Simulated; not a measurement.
# Pr2Te2, PBE +U: a self-consistent calculation at fixed positions

Program: an electronic-structure code (development build), plane waves with its own PAW datasets. The cell matches entry 9008705 of the Crystallography Open Database, at 1.001 times its volume per atom.

## Input

Lengths are in Å, energies in eV and positions fractional. Keys for the starting density, mixing and convergence are left out.

```yaml
crystal:
  lattice:
    - [3.15536397, 3.15536397, 6.31072793]
    - [-3.15536397, 3.15536397, 0.0]
    - [3.15536397, 3.15536397, 0.0]
  atoms:
    - { symbol: Pr, position: [0.0, 0.0, 0.0], spin: 2.0 }
    - { symbol: Pr, position: [0.5, 0.5, 0.0], spin: 2.0 }
    - { symbol: Te, position: [0.0, 0.5, 0.5], spin: 0.0 }
    - { symbol: Te, position: [0.5, 0.0, 0.5], spin: 0.0 }
kpoints:
  mp_grid: { grid: [3, 4, 5], shift: [0.0, 0.0, 0.0] }
magnetization:
  spin_polarized: true
scf:
  occupations: { method: tetrahedron }
hamiltonian:
  pseudopotentials: { kind: paw }
  xc: pbe
  hubbard:
    projectors: all-electron-ortho-atomic
    sites: [{ species: Pr, l: f, u: 7.65, j: 0.62 }]
basis:
  ecutwfc: 420
```

## Result

- Free energy: -27834.0034 eV per cell, -6958.5009 eV per atom (its zero depends on the PAW datasets)
- Valence electrons: 58
- k-points at the start of the run: 31 (the crystal's symmetry wasn't imposed)
- Spin: collinear
- Total spin moment of the cell: about 5.1 μB

Electrons near each atom are the smooth valence density's integral over a sphere (radii in Å: Pr 1.40, Te 1.40). The spheres may overlap, only waves up to 11 Å⁻¹ are summed, and the values aren't ionic charges. The spin moments are the program's own, from other spheres that don't overlap.

| Atom | Electrons | Spin moment, μB |
|---|---|---|
| Pr 1 | 10.67 | 2.81 |
| Pr 2 | 10.36 | 2.05 |
| Te 3 | 14.31 | -0.02 |
| Te 4 | 14.29 | -0.02 |

Long-wave Fourier components of the smooth valence density, as its integral over the cell times exp(-iG·r), in electrons:

| h k l | d, Å | Re | Im |
|---|---|---|---|
| 1 0 0 | 6.311 | 0.17 | 0.00 |
| 1 0 1 | 4.462 | 0.22 | 0.00 |
| 0 1 0 | 4.462 | 0.22 | 0.00 |
| 0 0 1 | 3.643 | -7.61 | 0.00 |
| 1 1 0 | 3.643 | -7.60 | 0.00 |
| 1 -1 0 | 3.643 | -7.60 | 0.00 |
| 2 0 1 | 3.643 | -7.60 | 0.00 |
| 1 1 1 | 3.155 | 31.8 | 0.00 |
| 1 -1 1 | 3.155 | 31.8 | 0.00 |
| 2 0 0 | 3.155 | 31.8 | 0.00 |
| 0 1 1 | 2.822 | 0.35 | 0.00 |
| 0 1 -1 | 2.822 | 0.35 | 0.00 |
| 2 1 1 | 2.822 | 0.33 | 0.00 |
| 2 -1 1 | 2.822 | 0.35 | 0.00 |

A later search on this cell and these settings reached a lower state, so the state above isn't the ground state. An open f shell has many self-consistent states, and a run often ends in a higher one.
